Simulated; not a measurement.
# K4Pt3Cl, PBE: a self-consistent calculation at fixed positions

Program: an electronic-structure code (development build), plane waves with its own PAW datasets. The cell is a known structure type with other elements put in, then strained and with its atoms displaced. It was generated, and needn't be a real material.

## Input

Lengths are in Å, energies in eV and positions fractional. Keys for the starting density, mixing and convergence are left out.

```yaml
crystal:
  lattice:
    - [6.299609, 0.023398, 0.037393]
    - [0.023398, 6.27408, 0.083492]
    - [0.037393, 0.083492, 6.343349]
  atoms:
    - { symbol: K, position: [0.981247, 0.009795, 0.010005] }
    - { symbol: K, position: [0.441803, 0.464363, 0.999119] }
    - { symbol: K, position: [0.474367, 0.985672, 0.535107] }
    - { symbol: K, position: [0.063393, 0.498305, 0.488419] }
    - { symbol: Pt, position: [0.015736, 0.43899, 0.041878] }
    - { symbol: Pt, position: [0.040369, 0.016958, 0.506664] }
    - { symbol: Pt, position: [0.411577, 0.056626, 0.968546] }
    - { symbol: Cl, position: [0.500865, 0.541184, 0.512042] }
kpoints:
  mp_grid: { grid: [3, 3, 3], shift: [0.5, 0.5, 0.0] }
magnetization:
  spin_polarized: false
scf:
  occupations: { method: fermi_dirac, width: 0.0266 }
  lower_state_search: "off"
hamiltonian:
  pseudopotentials: { kind: paw }
  xc: pbe
basis:
  ecutwfc: 420
```

## Result

- Free energy: -44795.9675 eV per cell, -5599.4959 eV per atom (its zero depends on the PAW datasets)
- Energy extrapolated to zero smearing: -44795.9557 eV per cell
- Valence electrons: 97
- k-points at the start of the run: 14
- Spin: not polarised

Electrons near each atom are the smooth valence density's integral over a sphere (radii in Å: K 1.40, Pt 1.40, Cl 1.28). The spheres may overlap, only waves up to 11 Å⁻¹ are summed, and the values aren't ionic charges.

| Atom | Electrons |
|---|---|
| K 1 | 7.99 |
| K 2 | 8.02 |
| K 3 | 7.96 |
| K 4 | 7.93 |
| Pt 5 | 16.81 |
| Pt 6 | 16.76 |
| Pt 7 | 16.82 |
| Cl 8 | 6.23 |

Long-wave Fourier components of the smooth valence density, as its integral over the cell times exp(-iG·r), in electrons:

| h k l | d, Å | Re | Im |
|---|---|---|---|
| 0 0 1 | 6.341 | 9.20 | 0.80 |
| 1 0 0 | 6.299 | 11.7 | -20.1 |
| 0 1 0 | 6.272 | 10.3 | -13.3 |
| 0 1 1 | 4.519 | -9.06 | -4.57 |
| 1 0 1 | 4.495 | -4.70 | -11.5 |
| 1 1 0 | 4.461 | -9.60 | -8.42 |
| 1 0 -1 | 4.443 | -7.36 | 5.00 |
| 1 -1 0 | 4.429 | -1.80 | -1.17 |
| 0 1 -1 | 4.402 | -7.84 | -20.0 |
| 1 1 1 | 3.696 | -18.4 | 2.95 |
| 1 -1 -1 | 3.649 | -16.7 | -4.54 |
| 1 -1 1 | 3.613 | -8.94 | -2.42 |
| 1 1 -1 | 3.603 | -18.7 | 2.18 |
| 0 0 2 | 3.171 | 56.4 | -4.98 |

This state isn't known to be the ground state.
